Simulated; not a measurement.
# Dy4S8Cu4, r2SCAN: a self-consistent calculation at fixed positions

Program: an electronic-structure code (development build), plane waves with its own PAW datasets. The cell is a known structure type with other elements put in, at an estimated volume. It was generated, and needn't be a real material.

## Input

Lengths are in Å, energies in eV and positions fractional. Keys for the starting density, mixing and convergence are left out.

```yaml
crystal:
  lattice:
    - [6.52855126, 0.0, 0.0]
    - [0.0, 7.18499602, 0.0]
    - [-1.01500425, 0.0, 6.7608617]
  atoms:
    - { symbol: Dy, position: [0.8074, 0.05211, 0.19748] }
    - { symbol: Dy, position: [0.1926, 0.55211, 0.30252] }
    - { symbol: Dy, position: [0.1926, 0.94789, 0.80252] }
    - { symbol: Dy, position: [0.8074, 0.44789, 0.69748] }
    - { symbol: S, position: [0.4115, 0.61591, 0.71912] }
    - { symbol: S, position: [0.5885, 0.11591, 0.78088] }
    - { symbol: S, position: [0.5885, 0.38409, 0.28088] }
    - { symbol: S, position: [0.4115, 0.88409, 0.21912] }
    - { symbol: Cu, position: [0.41284, 0.15604, 0.43767] }
    - { symbol: Cu, position: [0.58716, 0.65604, 0.06233] }
    - { symbol: Cu, position: [0.58716, 0.84396, 0.56233] }
    - { symbol: Cu, position: [0.41284, 0.34396, 0.93767] }
    - { symbol: S, position: [0.08125, 0.228, 0.50074] }
    - { symbol: S, position: [0.91875, 0.728, 0.99926] }
    - { symbol: S, position: [0.91875, 0.772, 0.49926] }
    - { symbol: S, position: [0.08125, 0.272, 0.00074] }
kpoints:
  mp_grid: { grid: [3, 3, 3], shift: [0.0, 0.0, 0.0] }
magnetization:
  spin_polarized: false
scf:
  occupations: { method: fermi_dirac }
  lower_state_search: standard
hamiltonian:
  pseudopotentials: { kind: paw }
  xc: r2scan
basis:
  ecutwfc: 500
```

## Result

- Free energy: -76249.5270 eV per cell, -4765.5954 eV per atom (its zero depends on the PAW datasets)
- Energy extrapolated to zero smearing: -76248.9744 eV per cell
- Valence electrons: 204
- k-points at the start of the run: 10
- Spin: not polarised

Electrons near each atom are the smooth valence density's integral over a sphere (radii in Å: Dy 1.40, S 1.32, Cu 1.40). The spheres may overlap, only waves up to 11 Å⁻¹ are summed, and the values aren't ionic charges.

| Atom | Electrons |
|---|---|
| Dy 1 | 17.70 |
| Dy 2 | 17.70 |
| Dy 3 | 17.70 |
| Dy 4 | 17.70 |
| S 5 | 5.43 |
| S 6 | 5.43 |
| S 7 | 5.43 |
| S 8 | 5.43 |
| Cu 9 | 18.59 |
| Cu 10 | 18.59 |
| Cu 11 | 18.59 |
| Cu 12 | 18.59 |
| S 13 | 5.43 |
| S 14 | 5.43 |
| S 15 | 5.43 |
| S 16 | 5.43 |

Long-wave Fourier components of the smooth valence density, as the integral over the cell of the density times exp(-iG·r), in electrons:

| h k l | d, Å | Re | Im |
|---|---|---|---|
| 1 0 0 | 6.456 | -35.3 | 0.00 |
| 0 1 1 | 4.924 | -15.0 | 0.00 |
| 0 1 -1 | 4.924 | -15.0 | 0.00 |
| 1 1 0 | 4.802 | -12.4 | 0.00 |
| 1 -1 0 | 4.802 | 12.4 | 0.00 |
| 1 1 -1 | 4.137 | -6.03 | 0.00 |
| 1 -1 -1 | 4.137 | -6.03 | 0.00 |
| 1 1 1 | 3.726 | 66.1 | 0.00 |
| 1 -1 1 | 3.726 | 66.1 | 0.00 |
| 0 2 0 | 3.592 | 8.97 | 0.00 |
| 0 0 2 | 3.380 | 1.36 | 0.00 |
| 2 0 0 | 3.228 | -0.52 | 0.00 |
| 1 0 -2 | 3.196 | -80.8 | 0.00 |
| 0 2 1 | 3.172 | -39.8 | 0.00 |

This state isn't known to be the ground state. Spin polarisation was switched off, and a magnetic state may lie much lower.
